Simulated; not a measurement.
# V4Fe2O8, a composed functional +U: a self-consistent calculation at fixed positions

Program: an electronic-structure code (development build), plane waves with its own PAW datasets. The cell is a crystal's, with a point defect. It was generated, and needn't be a real material.

## Input

Lengths are in Å, energies in eV and positions fractional. Keys for the starting density, mixing and convergence are left out.

```yaml
crystal:
  lattice:
    - [0.076553, 3.990631, 4.027781]
    - [4.262018, 0.012613, 4.091721]
    - [4.25898, 4.051534, 0.01565]
  atoms:
    - { symbol: V, position: [0.001285, 0.009009, 0.010185] }
    - { symbol: Fe, position: [0.244521, 0.256153, 0.245146] }
    - { symbol: V, position: [0.628414, 0.626485, 0.612806] }
    - { symbol: Fe, position: [0.150789, 0.592175, 0.632573] }
    - { symbol: V, position: [0.642185, 0.612944, 0.135928] }
    - { symbol: V, position: [0.622098, 0.122745, 0.639918] }
    - { symbol: O, position: [0.376693, 0.415044, 0.374918] }
    - { symbol: O, position: [0.42587, 0.87763, 0.837256] }
    - { symbol: O, position: [0.392175, 0.410841, 0.839538] }
    - { symbol: O, position: [0.861894, 0.417574, 0.868097] }
    - { symbol: O, position: [0.825021, 0.418195, 0.394873] }
    - { symbol: O, position: [0.892804, 0.847956, 0.843589] }
    - { symbol: O, position: [0.395061, 0.84689, 0.358329] }
    - { symbol: O, position: [0.857822, 0.860995, 0.430111] }
kpoints:
  mp_grid: { grid: [4, 4, 4], shift: [0.5, 0.5, 0.5] }
magnetization:
  spin_polarized: false
scf:
  occupations: { method: fermi_dirac }
  lower_state_search: "off"
hamiltonian:
  pseudopotentials: { kind: paw }
  xc: { exchange: pbe, correlation: pbe }
  hubbard:
    projectors: all-electron-ortho-atomic
    sites:
      - { species: Fe, l: d, u_eff: 4.88 }
      - { species: V, l: d, u_eff: 2.5 }
basis:
  ecutwfc: 420
```

## Result

- Free energy: -25134.4359 eV per cell, -1795.3169 eV per atom (its zero depends on the PAW datasets)
- Energy extrapolated to zero smearing: -25134.2432 eV per cell
- Valence electrons: 132
- k-points at the start of the run: 32
- Spin: not polarised

Electrons near each atom are the smooth valence density's integral over a sphere (radii in Å: V 1.40, Fe 1.40, O 0.95). The spheres may overlap, only waves up to 11 Å⁻¹ are summed, and the values aren't ionic charges.

| Atom | Electrons |
|---|---|
| V 1 | 12.44 |
| Fe 2 | 15.96 |
| V 3 | 13.79 |
| Fe 4 | 17.15 |
| V 5 | 13.60 |
| V 6 | 13.30 |
| O 7 | 5.83 |
| O 8 | 5.85 |
| O 9 | 5.88 |
| O 10 | 5.85 |
| O 11 | 5.92 |
| O 12 | 5.79 |
| O 13 | 5.80 |
| O 14 | 5.82 |

Eigenvalues of the Hubbard occupation matrices (for one spin):

- V 1 3d: 0.14 0.18 0.21 0.40 0.82
- Fe 2 3d: 0.16 0.20 0.96 0.98 0.99
- V 3 3d: 0.21 0.26 0.30 0.33 0.62
- Fe 4 3d: 0.20 0.21 0.94 0.97 0.98
- V 5 3d: 0.19 0.27 0.29 0.45 0.51
- V 6 3d: 0.18 0.22 0.27 0.36 0.72

Long-wave Fourier components of the smooth valence density, as the integral over the cell of the density times exp(-iG·r), in electrons:

| h k l | d, Å | Re | Im |
|---|---|---|---|
| 1 1 1 | 4.764 | -12.0 | -6.51 |
| 0 1 0 | 4.747 | -14.4 | 6.05 |
| 0 0 1 | 4.744 | -10.1 | 6.83 |
| 1 0 0 | 4.650 | -5.97 | 1.67 |
| 0 1 1 | 4.221 | -0.50 | -4.65 |
| 1 1 0 | 4.051 | -5.16 | 2.53 |
| 1 0 1 | 4.014 | 0.03 | 1.41 |
| 1 2 1 | 2.952 | 23.3 | -2.68 |
| 1 1 2 | 2.935 | 23.3 | -1.11 |
| 1 0 -1 | 2.895 | 17.7 | -0.08 |
| 1 -1 0 | 2.883 | 17.6 | 2.81 |
| 0 1 -1 | 2.869 | 22.7 | -2.57 |
| 2 1 1 | 2.834 | 16.4 | -0.68 |
| 1 2 2 | 2.547 | 12.7 | -19.9 |

This state isn't known to be the ground state. Spin polarisation was switched off, and a magnetic state may lie much lower.
